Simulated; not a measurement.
# O4C4H2Li2, r2SCAN: a self-consistent calculation at fixed positions

Program: an electronic-structure code (development build), plane waves with its own PAW datasets. The cell is strained, with displaced atoms. It was generated, and needn't be a real material.

## Input

Lengths are in Å, energies in eV and positions fractional. Keys for the starting density, mixing and convergence are left out.

```yaml
crystal:
  lattice:
    - [3.34851, -0.005048, 0.0015]
    - [0.96303, 4.836464, -0.016477]
    - [0.442755, 1.630505, 7.283302]
  atoms:
    - { symbol: O, position: [0.881707, 0.789613, 0.722345] }
    - { symbol: O, position: [0.135654, 0.169928, 0.291502] }
    - { symbol: O, position: [0.585201, 0.272242, 0.644519] }
    - { symbol: O, position: [0.398082, 0.702313, 0.355118] }
    - { symbol: C, position: [0.736179, 0.064789, 0.743602] }
    - { symbol: C, position: [0.245829, 0.967023, 0.227314] }
    - { symbol: C, position: [0.894262, 0.099557, 0.942577] }
    - { symbol: C, position: [0.111731, 0.910298, 0.05294] }
    - { symbol: H, position: [0.869004, 0.312547, 0.957594] }
    - { symbol: H, position: [0.154898, 0.669936, 0.047044] }
    - { symbol: Li, position: [0.431103, 0.685304, 0.613892] }
    - { symbol: Li, position: [0.562772, 0.332371, 0.376195] }
kpoints:
  mp_grid: { grid: [6, 4, 3], shift: [0.5, 0.5, 0.5] }
magnetization:
  spin_polarized: false
scf:
  occupations: { method: fermi_dirac }
  lower_state_search: "off"
hamiltonian:
  pseudopotentials: { kind: paw }
  xc: r2scan
total_charge: -1
basis:
  ecutwfc: 500
```

## Result

- Free energy: -3718.5425 eV per cell, -309.8785 eV per atom (its zero depends on the PAW datasets)
- Energy extrapolated to zero smearing: -3718.4927 eV per cell
- Valence electrons: 49
- k-points at the start of the run: 36
- Spin: not polarised

Electrons near each atom are the smooth valence density's integral over a sphere (radii in Å: O 0.95, C 1.06, H 0.66, Li 1.40). The spheres may overlap, only waves up to 11 Å⁻¹ are summed, and the values aren't ionic charges.

| Atom | Electrons |
|---|---|
| O 1 | 5.87 |
| O 2 | 6.15 |
| O 3 | 6.19 |
| O 4 | 5.84 |
| C 5 | 5.48 |
| C 6 | 5.38 |
| C 7 | 4.78 |
| C 8 | 4.82 |
| H 9 | 0.91 |
| H 10 | 0.78 |
| Li 11 | 3.64 |
| Li 12 | 3.86 |

Long-wave Fourier components of the smooth valence density, as its integral over the cell times exp(-iG·r), in electrons:

| h k l | d, Å | Re | Im |
|---|---|---|---|
| 0 0 1 | 7.289 | -4.43 | 0.03 |
| 0 1 0 | 4.725 | 9.85 | -0.13 |
| 0 1 1 | 4.423 | 5.92 | -0.27 |
| 0 0 2 | 3.644 | -10.5 | 0.13 |
| 0 1 -1 | 3.625 | 6.86 | 0.43 |
| 1 0 0 | 3.285 | -0.10 | -0.99 |
| 0 1 2 | 3.243 | -3.18 | -1.07 |
| 1 0 1 | 3.014 | -4.67 | 0.39 |
| 1 0 -1 | 2.976 | 24.5 | 0.02 |
| 1 1 0 | 2.967 | 12.0 | 0.15 |
| 1 1 1 | 2.905 | -15.0 | -1.72 |
| 0 1 -2 | 2.625 | -3.89 | 0.66 |
| 1 1 -1 | 2.614 | 12.8 | 0.47 |
| 1 1 2 | 2.492 | 10.1 | 0.14 |

This state isn't known to be the ground state.
